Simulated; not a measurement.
# Na16F16, a composed functional: a self-consistent calculation at fixed positions

Program: an electronic-structure code (development build), plane waves with its own PAW datasets. The cell is strained, with displaced atoms. It was generated, and needn't be a real material.

## Input

Lengths are in Å, energies in eV and positions fractional. Keys for the starting density, mixing and convergence are left out.

```yaml
crystal:
  lattice:
    - [-2.340163, 4.584353, 6.817476]
    - [6.950246, 4.591556, -2.300708]
    - [-2.374787, 4.661301, -2.335333]
  atoms:
    - { symbol: Na, position: [0.001808, 0.008938, 0.936893] }
    - { symbol: Na, position: [0.498761, 0.461147, 0.03519] }
    - { symbol: Na, position: [0.748126, 0.754014, 0.493674] }
    - { symbol: Na, position: [0.006386, 0.536959, 0.466497] }
    - { symbol: Na, position: [0.130413, 0.8763, 0.473248] }
    - { symbol: Na, position: [0.26642, 0.271107, 0.542597] }
    - { symbol: Na, position: [0.367845, 0.11042, 0.037243] }
    - { symbol: Na, position: [0.471355, 0.988563, 0.475242] }
    - { symbol: Na, position: [0.645138, 0.381855, 0.502713] }
    - { symbol: Na, position: [0.77159, 0.272697, 0.977189] }
    - { symbol: Na, position: [0.836486, 0.604466, 0.068964] }
    - { symbol: Na, position: [0.122856, 0.318509, 0.006304] }
    - { symbol: Na, position: [0.265699, 0.752507, 0.950744] }
    - { symbol: Na, position: [0.394363, 0.590012, 0.507352] }
    - { symbol: Na, position: [0.65769, 0.884425, 0.988094] }
    - { symbol: Na, position: [0.853275, 0.094973, 0.480535] }
    - { symbol: F, position: [0.375385, 0.380371, 0.764108] }
    - { symbol: F, position: [0.79393, 0.512615, 0.75524] }
    - { symbol: F, position: [0.929953, 0.885854, 0.708281] }
    - { symbol: F, position: [0.996524, 0.746983, 0.218525] }
    - { symbol: F, position: [0.124351, 0.130744, 0.207447] }
    - { symbol: F, position: [0.247311, 0.012525, 0.685679] }
    - { symbol: F, position: [0.338988, 0.862039, 0.217176] }
    - { symbol: F, position: [0.496893, 0.245328, 0.296251] }
    - { symbol: F, position: [0.647063, 0.650874, 0.213246] }
    - { symbol: F, position: [0.754576, 0.97577, 0.299908] }
    - { symbol: F, position: [0.861856, 0.384284, 0.167907] }
    - { symbol: F, position: [0.022712, 0.2459, 0.753639] }
    - { symbol: F, position: [0.131012, 0.625417, 0.738687] }
    - { symbol: F, position: [0.229152, 0.45902, 0.220494] }
    - { symbol: F, position: [0.487957, 0.736604, 0.754305] }
    - { symbol: F, position: [0.589438, 0.14304, 0.755749] }
kpoints:
  mp_grid: { grid: [3, 2, 4], shift: [0.0, 0.5, 0.5] }
magnetization:
  spin_polarized: false
scf:
  occupations: { method: fermi_dirac }
  lower_state_search: "off"
hamiltonian:
  pseudopotentials: { kind: paw }
  xc: { exchange: r2scan, correlation: pbesol }
basis:
  ecutwfc: 500
```

## Result

- Free energy: -36868.9970 eV per cell, -1152.1562 eV per atom (its zero depends on the PAW datasets)
- Energy extrapolated to zero smearing: -36868.9970 eV per cell
- Valence electrons: 256
- k-points at the start of the run: 12
- Spin: not polarised

Electrons near each atom are the smooth valence density's integral over a sphere (radii in Å: Na 1.40, F 0.96). The spheres may overlap, only waves up to 11 Å⁻¹ are summed, and the values aren't ionic charges.

| Atom | Electrons |
|---|---|
| Na 1 | 8.71 |
| Na 2 | 8.43 |
| Na 3 | 8.58 |
| Na 4 | 8.53 |
| Na 5 | 8.81 |
| Na 6 | 8.72 |
| Na 7 | 8.57 |
| Na 8 | 8.48 |
| Na 9 | 8.41 |
| Na 10 | 8.90 |
| Na 11 | 9.37 |
| Na 12 | 9.28 |
| Na 13 | 8.62 |
| Na 14 | 8.47 |
| Na 15 | 8.33 |
| Na 16 | 8.73 |
| F 17 | 6.80 |
| F 18 | 6.77 |
| F 19 | 6.80 |
| F 20 | 6.78 |
| F 21 | 6.82 |
| F 22 | 6.79 |
| F 23 | 6.78 |
| F 24 | 6.78 |
| F 25 | 6.82 |
| F 26 | 6.81 |
| F 27 | 6.83 |
| F 28 | 6.80 |
| F 29 | 6.75 |
| F 30 | 6.75 |
| F 31 | 6.76 |
| F 32 | 6.75 |

Long-wave Fourier components of the smooth valence density, as its integral over the cell times exp(-iG·r), in electrons:

| h k l | d, Å | Re | Im |
|---|---|---|---|
| 0 1 0 | 8.276 | 0.06 | -2.25 |
| 1 0 0 | 8.149 | 3.68 | -3.08 |
| 1 -1 0 | 6.508 | 9.48 | -9.15 |
| 0 0 1 | 5.405 | 1.65 | -1.37 |
| 1 1 0 | 5.292 | -3.06 | -2.57 |
| 1 0 1 | 5.178 | 12.1 | 2.20 |
| 0 1 1 | 5.153 | -2.62 | -5.62 |
| 1 1 1 | 4.624 | -1.06 | -5.44 |
| 1 -1 1 | 4.188 | -6.72 | 3.78 |
| 0 2 0 | 4.138 | 0.52 | 6.09 |
| 1 -1 -1 | 4.129 | 4.15 | 4.01 |
| 0 1 -1 | 4.083 | -9.38 | -9.71 |
| 2 0 0 | 4.074 | -7.66 | 6.42 |
| 1 0 -1 | 4.040 | -3.61 | 0.45 |

This state isn't known to be the ground state.
